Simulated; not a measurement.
# TmPt3, PBE +U: a self-consistent calculation at fixed positions

Program: an electronic-structure code (development build), plane waves with its own PAW datasets. The cell is strained, with displaced atoms. It was generated, and needn't be a real material.

## Input

Lengths are in Å, energies in eV and positions fractional. Keys for the starting density, mixing and convergence are left out.

```yaml
crystal:
  lattice:
    - [4.130354, -0.002662, 0.038869]
    - [-0.002662, 4.136269, -0.046666]
    - [0.038869, -0.046666, 4.12371]
  atoms:
    - { symbol: Tm, position: [0.001845, 0.020734, 0.95784] }
    - { symbol: Pt, position: [0.036835, 0.505138, 0.478453] }
    - { symbol: Pt, position: [0.448816, 0.014474, 0.445754] }
    - { symbol: Pt, position: [0.501142, 0.518548, 0.027555] }
kpoints:
  mp_grid: { grid: [4, 4, 5], shift: [0.0, 0.5, 0.0] }
magnetization:
  spin_polarized: true
scf:
  occupations: { method: fermi_dirac }
hamiltonian:
  pseudopotentials: { kind: paw }
  xc: pbe
  hubbard: { projectors: atomic, sites: [{ species: Tm, l: f, u_eff: 4.11 }] }
basis:
  ecutwfc: 420
```

## Result

- Free energy: -50482.7515 eV per cell, -12620.6879 eV per atom (its zero depends on the PAW datasets)
- Energy extrapolated to zero smearing: -50482.6919 eV per cell
- Valence electrons: 77
- k-points at the start of the run: 40
- Spin: collinear
- Total spin moment of the cell: about 1.9 μB

Electrons near each atom are the smooth valence density's integral over a sphere (radii in Å: Tm 1.40, Pt 1.40). The spheres may overlap, only waves up to 11 Å⁻¹ are summed, and the values aren't ionic charges. The spin moments are the program's own, from other spheres that don't overlap.

| Atom | Electrons | Spin moment, μB |
|---|---|---|
| Tm 1 | 20.98 | 1.87 |
| Pt 2 | 17.04 | 0.01 |
| Pt 3 | 17.07 | 0.02 |
| Pt 4 | 17.02 | 0.01 |

Eigenvalues of the Hubbard occupation matrices (spin up; spin down):

- Tm 1 4f: 1.00 1.00 1.00 1.00 1.00 1.00 1.00; 0.03 0.14 1.00 1.00 1.00 1.00 1.00

Long-wave Fourier components of the smooth valence density, as its integral over the cell times exp(-iG·r), in electrons:

| h k l | d, Å | Re | Im |
|---|---|---|---|
| 0 1 0 | 4.136 | 4.51 | -1.59 |
| 1 0 0 | 4.130 | 4.96 | -7.57 |
| 0 0 1 | 4.122 | 4.70 | -3.95 |
| 0 1 -1 | 2.953 | 4.44 | -3.85 |
| 1 0 1 | 2.945 | 2.24 | 13.4 |
| 1 -1 0 | 2.924 | 5.71 | 0.79 |
| 1 1 0 | 2.921 | 5.19 | -3.19 |
| 1 0 -1 | 2.890 | 5.03 | -2.34 |
| 0 1 1 | 2.887 | 5.36 | 3.50 |
| 1 -1 1 | 2.418 | 35.7 | 9.79 |
| 1 1 -1 | 2.386 | 36.6 | -9.02 |
| 1 1 1 | 2.380 | 36.4 | 2.65 |
| 1 -1 -1 | 2.353 | 36.8 | -1.73 |
| 0 2 0 | 2.068 | 31.4 | -6.25 |

This state isn't known to be the ground state. An open f shell has many self-consistent states, and a run often ends in a higher one.
